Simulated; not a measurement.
# C8Sc6P2, a composed functional: a self-consistent calculation at fixed positions

Program: an electronic-structure code (development build), plane waves with its own PAW datasets. The cell is disordered. It was generated, and needn't be a real material.

## Input

Lengths are in Å, energies in eV and positions fractional. Keys for the starting density, mixing and convergence are left out.

```yaml
crystal:
  lattice:
    - [5.43857, 1.460129, 0.825899]
    - [0.259149, 7.550388, 0.396953]
    - [0.782136, 0.359649, 5.56785]
  atoms:
    - { symbol: C, position: [0.771985, 0.168218, 0.483092] }
    - { symbol: C, position: [0.803607, 0.149963, 0.148526] }
    - { symbol: C, position: [0.05205, 0.581018, 0.469952] }
    - { symbol: C, position: [0.196984, 0.51133, 0.092006] }
    - { symbol: Sc, position: [0.430199, 0.18049, 0.028001] }
    - { symbol: Sc, position: [0.671815, 0.536097, 0.057643] }
    - { symbol: Sc, position: [0.321258, 0.246379, 0.551064] }
    - { symbol: Sc, position: [0.080074, 0.841798, 0.079298] }
    - { symbol: C, position: [0.609053, 0.86767, 0.162596] }
    - { symbol: C, position: [0.021686, 0.268147, 0.948551] }
    - { symbol: C, position: [0.726946, 0.468817, 0.477594] }
    - { symbol: C, position: [0.784294, 0.686907, 0.340272] }
    - { symbol: P, position: [0.92537, 0.101181, 0.771063] }
    - { symbol: P, position: [0.138874, 0.031998, 0.386697] }
    - { symbol: Sc, position: [0.342082, 0.714501, 0.568924] }
    - { symbol: Sc, position: [0.729398, 0.853525, 0.696231] }
kpoints:
  mp_grid: { grid: [4, 3, 4], shift: [0.5, 0.0, 0.0] }
magnetization:
  spin_polarized: false
scf:
  occupations: { method: cold, width: 0.0329 }
  lower_state_search: "off"
hamiltonian:
  pseudopotentials: { kind: paw }
  xc: { exchange: rpw86, correlation: pbe }
basis:
  ecutwfc: 420
```

## Result

- Free energy: -16492.7767 eV per cell, -1030.7985 eV per atom (its zero depends on the PAW datasets)
- Energy extrapolated to zero smearing: -16492.7765 eV per cell
- Valence electrons: 108
- k-points at the start of the run: 24
- Spin: not polarised

Electrons near each atom are the smooth valence density's integral over a sphere (radii in Å: C 1.06, Sc 1.40, P 1.39). The spheres may overlap, only waves up to 11 Å⁻¹ are summed, and the values aren't ionic charges.

| Atom | Electrons |
|---|---|
| C 1 | 3.71 |
| C 2 | 3.69 |
| C 3 | 3.46 |
| C 4 | 3.33 |
| Sc 5 | 9.81 |
| Sc 6 | 9.54 |
| Sc 7 | 9.66 |
| Sc 8 | 9.79 |
| C 9 | 3.52 |
| C 10 | 3.69 |
| C 11 | 3.41 |
| C 12 | 3.75 |
| P 13 | 5.33 |
| P 14 | 5.14 |
| Sc 15 | 9.71 |
| Sc 16 | 9.71 |

Long-wave Fourier components of the smooth valence density, as its integral over the cell times exp(-iG·r), in electrons:

| h k l | d, Å | Re | Im |
|---|---|---|---|
| 0 1 0 | 7.220 | 5.59 | 3.39 |
| 0 0 1 | 5.384 | 1.29 | -3.50 |
| 1 0 0 | 5.232 | -2.01 | 2.38 |
| 1 1 0 | 4.930 | -2.12 | 2.94 |
| 0 1 1 | 4.394 | 2.22 | 0.83 |
| 1 0 1 | 4.394 | 2.28 | 2.81 |
| 1 1 1 | 4.283 | -0.03 | -2.85 |
| 0 1 -1 | 4.242 | 1.39 | -8.18 |
| 1 -1 0 | 3.772 | 9.76 | -5.19 |
| 0 2 0 | 3.610 | -14.3 | -6.95 |
| 1 2 0 | 3.448 | 2.87 | 18.5 |
| 1 -1 1 | 3.382 | -9.93 | -6.75 |
| 1 0 -1 | 3.329 | 1.30 | 6.83 |
| 1 2 1 | 3.234 | -4.91 | 1.77 |

This state isn't known to be the ground state.
